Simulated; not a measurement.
# In2Nb2O8Li8Au4Tl4, r2SCAN: a self-consistent calculation at fixed positions

Program: an electronic-structure code (development build), plane waves with its own PAW datasets. The cell is a stack of two films. It was generated, and needn't be a real material.

## Input

Lengths are in Å, energies in eV and positions fractional. Keys for the starting density, mixing and convergence are left out.

```yaml
crystal:
  lattice:
    - [4.945693, 0.003759, 0.053455]
    - [-0.051889, -4.898571, 0.009027]
    - [0.205453, -0.037899, 19.138901]
  atoms:
    - { symbol: In, position: [0.601721, 0.832129, 0.269533] }
    - { symbol: In, position: [0.124181, 0.816293, 0.065907] }
    - { symbol: Nb, position: [0.596701, 0.335778, 0.10187] }
    - { symbol: Nb, position: [0.116212, 0.314166, 0.225392] }
    - { symbol: O, position: [0.276231, 0.583648, 0.292393] }
    - { symbol: O, position: [0.952193, 0.056012, 0.288475] }
    - { symbol: O, position: [0.47679, 0.068281, 0.034464] }
    - { symbol: O, position: [0.785932, 0.574856, 0.044366] }
    - { symbol: O, position: [0.777102, 0.546132, 0.200379] }
    - { symbol: O, position: [0.447257, 0.107167, 0.192848] }
    - { symbol: O, position: [0.926034, 0.14223, 0.131836] }
    - { symbol: O, position: [0.297441, 0.541753, 0.133947] }
    - { symbol: Li, position: [0.078435, 0.872684, 0.469668] }
    - { symbol: Li, position: [0.570367, 0.390523, 0.635236] }
    - { symbol: Li, position: [0.08177, 0.890011, 0.797443] }
    - { symbol: Li, position: [0.563872, 0.396611, 0.953178] }
    - { symbol: Au, position: [0.570473, 0.374043, 0.469608] }
    - { symbol: Au, position: [0.074579, 0.893812, 0.633885] }
    - { symbol: Au, position: [0.584775, 0.396375, 0.789937] }
    - { symbol: Au, position: [0.055494, 0.883656, 0.950859] }
    - { symbol: Li, position: [0.582765, 0.897833, 0.392324] }
    - { symbol: Li, position: [0.10459, 0.377027, 0.547831] }
    - { symbol: Li, position: [0.582392, 0.848128, 0.715661] }
    - { symbol: Li, position: [0.070852, 0.379154, 0.874371] }
    - { symbol: Tl, position: [0.070855, 0.393624, 0.38602] }
    - { symbol: Tl, position: [0.564252, 0.901614, 0.547465] }
    - { symbol: Tl, position: [0.059255, 0.375856, 0.709752] }
    - { symbol: Tl, position: [0.580366, 0.870641, 0.875309] }
kpoints:
  mp_grid: { grid: [4, 4, 1], shift: [0.0, 0.0, 0.5] }
magnetization:
  spin_polarized: false
scf:
  occupations: { method: fermi_dirac, width: 0.0674 }
  lower_state_search: "off"
hamiltonian:
  pseudopotentials: { kind: paw }
  xc: r2scan
basis:
  ecutwfc: 500
```

## Result

- Free energy: -125037.2012 eV per cell, -4465.6143 eV per atom (its zero depends on the PAW datasets)
- Energy extrapolated to zero smearing: -125037.1633 eV per cell
- Valence electrons: 252
- k-points at the start of the run: 10
- Spin: not polarised

Electrons near each atom are the smooth valence density's integral over a sphere (radii in Å: In 1.40, Nb 1.40, O 0.95, Li 1.40, Au 1.40, Tl 1.40). The spheres may overlap, only waves up to 11 Å⁻¹ are summed, and the values aren't ionic charges.

| Atom | Electrons |
|---|---|
| In 1 | 11.70 |
| In 2 | 11.83 |
| Nb 3 | 12.13 |
| Nb 4 | 11.59 |
| O 5 | 5.73 |
| O 6 | 5.72 |
| O 7 | 5.68 |
| O 8 | 5.79 |
| O 9 | 5.70 |
| O 10 | 5.74 |
| O 11 | 5.74 |
| O 12 | 5.82 |
| Li 13 | 2.55 |
| Li 14 | 2.57 |
| Li 15 | 2.58 |
| Li 16 | 2.63 |
| Au 17 | 17.86 |
| Au 18 | 17.83 |
| Au 19 | 17.85 |
| Au 20 | 18.07 |
| Li 21 | 2.73 |
| Li 22 | 2.59 |
| Li 23 | 2.64 |
| Li 24 | 2.55 |
| Tl 25 | 11.32 |
| Tl 26 | 11.38 |
| Tl 27 | 11.39 |
| Tl 28 | 11.38 |

Long-wave Fourier components of the smooth valence density, as its integral over the cell times exp(-iG·r), in electrons:

| h k l | d, Å | Re | Im |
|---|---|---|---|
| 0 0 1 | 19.136 | 13.6 | -12.2 |
| 0 0 2 | 9.568 | -4.47 | -16.5 |
| 0 0 3 | 6.378 | -7.58 | 0.13 |
| 1 0 0 | 4.944 | -1.52 | 2.42 |
| 0 1 0 | 4.899 | -1.64 | -2.88 |
| 1 0 1 | 4.812 | 2.95 | 0.50 |
| 0 0 4 | 4.784 | 9.48 | 0.41 |
| 1 0 -1 | 4.762 | 9.88 | -0.50 |
| 0 1 1 | 4.750 | -0.24 | 20.4 |
| 0 1 -1 | 4.741 | 20.0 | 3.65 |
| 1 0 2 | 4.432 | -13.2 | -10.8 |
| 0 1 2 | 4.367 | 16.8 | 7.88 |
| 1 0 -2 | 4.354 | 4.15 | 13.3 |
| 0 1 -2 | 4.353 | 18.7 | 23.6 |

This state isn't known to be the ground state.
